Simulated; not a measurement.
# F2S2Ho2Sn, PBE: a self-consistent calculation at fixed positions

Program: an electronic-structure code (development build), plane waves with its own PAW datasets. The cell is a crystal's, with a point defect. It was generated, and needn't be a real material.

## Input

Lengths are in Å, energies in eV and positions fractional. Keys for the starting density, mixing and convergence are left out.

```yaml
crystal:
  lattice:
    - [3.98703, 0.089548, 0.086102]
    - [0.089548, 4.067322, -0.006451]
    - [0.155956, -0.011685, 7.325916]
  atoms:
    - { symbol: F, position: [0.743003, 0.171698, 0.006506] }
    - { symbol: F, position: [0.256064, 0.711116, 0.005881] }
    - { symbol: S, position: [0.253245, 0.249387, 0.680844] }
    - { symbol: S, position: [0.753222, 0.719926, 0.361086] }
    - { symbol: Ho, position: [0.279193, 0.242465, 0.221988] }
    - { symbol: Ho, position: [0.750066, 0.789576, 0.773962] }
    - { symbol: Sn, position: [0.302927, 0.746726, 0.472425] }
kpoints:
  mp_grid: { grid: [5, 5, 3], shift: [0.0, 0.5, 0.0] }
magnetization:
  spin_polarized: false
scf:
  occupations: { method: fermi_dirac }
  lower_state_search: "off"
hamiltonian:
  pseudopotentials: { kind: paw }
  xc: pbe
basis:
  ecutwfc: 420
```

## Result

- Free energy: -32082.0943 eV per cell, -4583.1563 eV per atom (its zero depends on the PAW datasets)
- Energy extrapolated to zero smearing: -32081.4603 eV per cell
- Valence electrons: 82
- k-points at the start of the run: 38
- Spin: not polarised

Electrons near each atom are the smooth valence density's integral over a sphere (radii in Å: F 0.96, S 1.32, Ho 1.40, Sn 1.40). The spheres may overlap, only waves up to 11 Å⁻¹ are summed, and the values aren't ionic charges.

| Atom | Electrons |
|---|---|
| F 1 | 6.70 |
| F 2 | 6.68 |
| S 3 | 5.45 |
| S 4 | 6.08 |
| Ho 5 | 19.08 |
| Ho 6 | 19.01 |
| Sn 7 | 13.32 |

Long-wave Fourier components of the smooth valence density, as its integral over the cell times exp(-iG·r), in electrons:

| h k l | d, Å | Re | Im |
|---|---|---|---|
| 0 0 1 | 7.321 | 1.79 | -1.83 |
| 0 1 0 | 4.064 | 5.25 | 10.2 |
| 1 0 0 | 3.981 | -6.69 | -9.28 |
| 0 0 2 | 3.660 | -11.1 | 2.31 |
| 1 0 1 | 3.562 | -23.4 | 10.8 |
| 0 1 -1 | 3.560 | 24.7 | -13.3 |
| 0 1 1 | 3.546 | -19.4 | -6.31 |
| 1 0 -1 | 3.436 | 27.0 | 4.32 |
| 1 1 0 | 2.910 | -13.6 | 6.15 |
| 1 -1 0 | 2.783 | 12.7 | 6.10 |
| 1 0 2 | 2.754 | -10.0 | -5.92 |
| 1 1 1 | 2.730 | -1.08 | 5.38 |
| 0 1 -2 | 2.726 | 11.9 | 8.54 |
| 0 1 2 | 2.714 | -16.7 | 8.75 |

This state isn't known to be the ground state.
